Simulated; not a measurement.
# CB2TbNi2, PBE +U: a self-consistent calculation at fixed positions

Program: an electronic-structure code (development build), plane waves with its own PAW datasets. The cell is strained, with displaced atoms. It was generated, and needn't be a real material.

## Input

Lengths are in Å, energies in eV and positions fractional. Keys for the starting density, mixing and convergence are left out.

```yaml
crystal:
  lattice:
    - [0.057142, 3.732882, 0.170473]
    - [3.612496, 0.057142, 0.076142]
    - [1.722691, 1.643971, -5.041083]
  atoms:
    - { symbol: C, position: [0.998557, 0.018852, 0.99815] }
    - { symbol: B, position: [0.147366, 0.140307, 0.706321] }
    - { symbol: B, position: [0.877599, 0.867507, 0.291068] }
    - { symbol: Tb, position: [0.524085, 0.521722, 0.985038] }
    - { symbol: Ni, position: [0.741788, 0.259654, 0.500346] }
    - { symbol: Ni, position: [0.24348, 0.739085, 0.500315] }
kpoints:
  mp_grid: { grid: [5, 5, 4], shift: [0.0, 0.5, 0.0] }
magnetization:
  spin_polarized: true
scf:
  occupations: { method: fermi_dirac, width: 0.0148 }
hamiltonian:
  pseudopotentials: { kind: paw }
  xc: pbe
  hubbard:
    projectors: all-electron-ortho-atomic
    sites: [{ species: Ni, l: d, u_eff: 2.92 }]
total_charge: 1
basis:
  ecutwfc: 420
```

## Result

- Free energy: -22199.6416 eV per cell, -3699.9403 eV per atom (its zero depends on the PAW datasets)
- Energy extrapolated to zero smearing: -22199.6403 eV per cell
- Valence electrons: 64
- k-points at the start of the run: 51
- Spin: collinear
- Total spin moment of the cell: about 6.0 μB

Electrons near each atom are the smooth valence density's integral over a sphere (radii in Å: C 1.06, B 1.15, Tb 1.40, Ni 1.38). The spheres may overlap, only waves up to 11 Å⁻¹ are summed, and the values aren't ionic charges. The spin moments are the program's own, from other spheres that don't overlap.

| Atom | Electrons | Spin moment, μB |
|---|---|---|
| C 1 | 4.10 | -0.01 |
| B 2 | 3.15 | 0.00 |
| B 3 | 3.16 | 0.00 |
| Tb 4 | 16.58 | 5.89 |
| Ni 5 | 17.90 | 0.03 |
| Ni 6 | 17.95 | 0.03 |

Long-wave Fourier components of the smooth valence density, as its integral over the cell times exp(-iG·r), in electrons:

| h k l | d, Å | Re | Im |
|---|---|---|---|
| 0 0 1 | 5.144 | -14.9 | 1.56 |
| 1 0 0 | 3.607 | -7.91 | 1.81 |
| 0 1 0 | 3.450 | -9.58 | 1.34 |
| 1 0 1 | 3.398 | -7.92 | 0.66 |
| 0 1 1 | 3.363 | -6.18 | 0.22 |
| 1 0 -1 | 2.647 | -9.74 | 2.69 |
| 1 1 1 | 2.627 | -11.1 | -3.62 |
| 0 0 2 | 2.572 | 35.3 | 1.80 |
| 1 -1 0 | 2.554 | -10.9 | -1.07 |
| 0 1 -1 | 2.538 | -7.89 | 2.08 |
| 0 1 2 | 2.437 | -10.9 | -0.65 |
| 1 1 0 | 2.436 | 34.9 | -1.66 |
| 1 0 2 | 2.412 | -9.36 | -0.17 |
| 1 -1 -1 | 2.321 | 33.6 | 0.29 |

This state isn't known to be the ground state. An open f shell has many self-consistent states, and a run often ends in a higher one.
